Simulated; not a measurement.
# N4S4Yb2C4, a composed functional: a self-consistent calculation at fixed positions

Program: an electronic-structure code (development build), plane waves with its own PAW datasets. The cell is a known structure type with other elements put in, at an estimated volume. It was generated, and needn't be a real material.

## Input

Lengths are in Å, energies in eV and positions fractional. Keys for the starting density, mixing and convergence are left out.

```yaml
crystal:
  lattice:
    - [4.76847549, 3.20753111, 0.0]
    - [4.76847549, -3.20753111, 0.0]
    - [0.17856453, 0.0, -7.92947838]
  atoms:
    - { symbol: "N", position: [0.7204, 0.1626, 0.4471] }
    - { symbol: "N", position: [0.8374, 0.2796, 0.0529] }
    - { symbol: "N", position: [0.2796, 0.8374, 0.5529] }
    - { symbol: "N", position: [0.1626, 0.7204, 0.9471] }
    - { symbol: S, position: [0.2433, 0.3501, 0.3261] }
    - { symbol: S, position: [0.6499, 0.7567, 0.1739] }
    - { symbol: S, position: [0.7567, 0.6499, 0.6739] }
    - { symbol: S, position: [0.3501, 0.2433, 0.8261] }
    - { symbol: Yb, position: [0.098, 0.902, 0.25] }
    - { symbol: Yb, position: [0.902, 0.098, 0.75] }
    - { symbol: C, position: [0.5198, 0.2412, 0.3972] }
    - { symbol: C, position: [0.7588, 0.4802, 0.1028] }
    - { symbol: C, position: [0.4802, 0.7588, 0.6028] }
    - { symbol: C, position: [0.2412, 0.5198, 0.8972] }
kpoints:
  mp_grid: { grid: [4, 4, 3], shift: [0.0, 0.0, 0.0] }
magnetization:
  spin_polarized: false
scf:
  occupations: { method: fermi_dirac }
  lower_state_search: standard
hamiltonian:
  pseudopotentials: { kind: paw }
  xc: { exchange: r2scan, correlation: pbe }
basis:
  ecutwfc: 500
```

## Result

- Free energy: -33783.2289 eV per cell, -2413.0878 eV per atom (its zero depends on the PAW datasets)
- Energy extrapolated to zero smearing: -33783.2177 eV per cell
- Valence electrons: 108
- k-points at the start of the run: 17
- Spin: not polarised

Electrons near each atom are the smooth valence density's integral over a sphere (radii in Å: N 1.02, S 1.32, Yb 1.40, C 1.06). The spheres may overlap, only waves up to 11 Å⁻¹ are summed, and the values aren't ionic charges.

| Atom | Electrons |
|---|---|
| N 1 | 5.46 |
| N 2 | 5.46 |
| N 3 | 5.46 |
| N 4 | 5.46 |
| S 5 | 5.82 |
| S 6 | 5.82 |
| S 7 | 5.82 |
| S 8 | 5.82 |
| Yb 9 | 21.96 |
| Yb 10 | 21.96 |
| C 11 | 5.05 |
| C 12 | 5.05 |
| C 13 | 5.05 |
| C 14 | 5.05 |

Long-wave Fourier components of the smooth valence density, as its integral over the cell times exp(-iG·r), in electrons:

| h k l | d, Å | Re | Im |
|---|---|---|---|
| 0 1 0 | 5.322 | 25.7 | 0.00 |
| 1 0 0 | 5.322 | 25.7 | 0.00 |
| 1 1 0 | 4.767 | 39.5 | 0.00 |
| 0 1 1 | 4.445 | 6.84 | 0.00 |
| 1 0 1 | 4.445 | -6.84 | 0.00 |
| 0 1 -1 | 4.394 | -23.1 | 0.00 |
| 1 0 -1 | 4.394 | 23.1 | 0.00 |
| 0 0 2 | 3.965 | -30.2 | 0.00 |
| 1 -1 0 | 3.208 | 5.60 | 0.00 |
| 0 1 2 | 3.199 | -13.4 | 0.00 |
| 1 0 2 | 3.199 | -13.4 | 0.00 |
| 0 1 -2 | 3.161 | -36.9 | 0.00 |
| 1 0 -2 | 3.161 | -36.9 | 0.00 |
| 1 1 2 | 3.083 | -39.3 | 0.00 |

This state isn't known to be the ground state.
